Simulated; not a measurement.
# SrPtF6, a composed functional: a self-consistent calculation at fixed positions

Program: an electronic-structure code (development build), plane waves with its own PAW datasets. The cell is a known structure type with other elements put in, then strained and with its atoms displaced. It was generated, and needn't be a real material.

## Input

Lengths are in Å, energies in eV and positions fractional. Keys for the starting density, mixing and convergence are left out.

```yaml
crystal:
  lattice:
    - [3.621259, 2.112665, 2.306637]
    - [-3.533845, 2.036237, 2.237627]
    - [-0.022482, -4.145819, 2.269294]
  atoms:
    - { symbol: Sr, position: [0.513533, 0.525553, 0.496856] }
    - { symbol: Pt, position: [0.002036, 0.010471, 0.975597] }
    - { symbol: F, position: [0.252323, 0.897375, 0.303368] }
    - { symbol: F, position: [0.283971, 0.286, 0.899494] }
    - { symbol: F, position: [0.939763, 0.276211, 0.301292] }
    - { symbol: F, position: [0.706038, 0.057843, 0.727278] }
    - { symbol: F, position: [0.081576, 0.711802, 0.70988] }
    - { symbol: F, position: [0.722564, 0.73686, 0.07979] }
kpoints:
  mp_grid: { grid: [4, 4, 4], shift: [0.0, 0.0, 0.0] }
magnetization:
  spin_polarized: false
scf:
  occupations: { method: tetrahedron }
  lower_state_search: "off"
hamiltonian:
  pseudopotentials: { kind: paw }
  xc: { exchange: { rpbe: 0.35, rpw86: 0.65 }, correlation: pbe }
basis:
  ecutwfc: 420
```

## Result

- Free energy: -21031.4587 eV per cell, -2628.9323 eV per atom (its zero depends on the PAW datasets)
- Valence electrons: 70
- k-points at the start of the run: 36
- Spin: not polarised

Electrons near each atom are the smooth valence density's integral over a sphere (radii in Å: Sr 1.40, Pt 1.40, F 0.96). The spheres may overlap, only waves up to 11 Å⁻¹ are summed, and the values aren't ionic charges.

| Atom | Electrons |
|---|---|
| Sr 1 | 7.95 |
| Pt 2 | 18.44 |
| F 3 | 6.73 |
| F 4 | 6.81 |
| F 5 | 6.75 |
| F 6 | 6.89 |
| F 7 | 6.79 |
| F 8 | 6.78 |

Long-wave Fourier components of the smooth valence density, as the integral over the cell of the density times exp(-iG·r), in electrons:

| h k l | d, Å | Re | Im |
|---|---|---|---|
| 1 0 0 | 4.649 | 14.5 | -0.61 |
| 0 0 1 | 4.592 | 11.1 | 3.03 |
| 0 1 0 | 4.527 | 13.7 | 1.79 |
| 1 0 -1 | 3.621 | 13.0 | 1.02 |
| 1 -1 0 | 3.576 | 15.1 | 2.47 |
| 0 1 -1 | 3.554 | 13.3 | -3.54 |
| 1 0 1 | 3.000 | 10.7 | 0.81 |
| 1 1 0 | 2.988 | 11.0 | -0.09 |
| 0 1 1 | 2.971 | 12.6 | 0.34 |
| 1 1 -1 | 2.829 | 16.5 | 3.05 |
| 1 -1 -1 | 2.825 | 17.7 | -0.13 |
| 1 -1 1 | 2.818 | 17.7 | 2.09 |
| 2 0 0 | 2.324 | -0.10 | -3.47 |
| 0 0 2 | 2.296 | -1.04 | 5.15 |

This state isn't known to be the ground state.
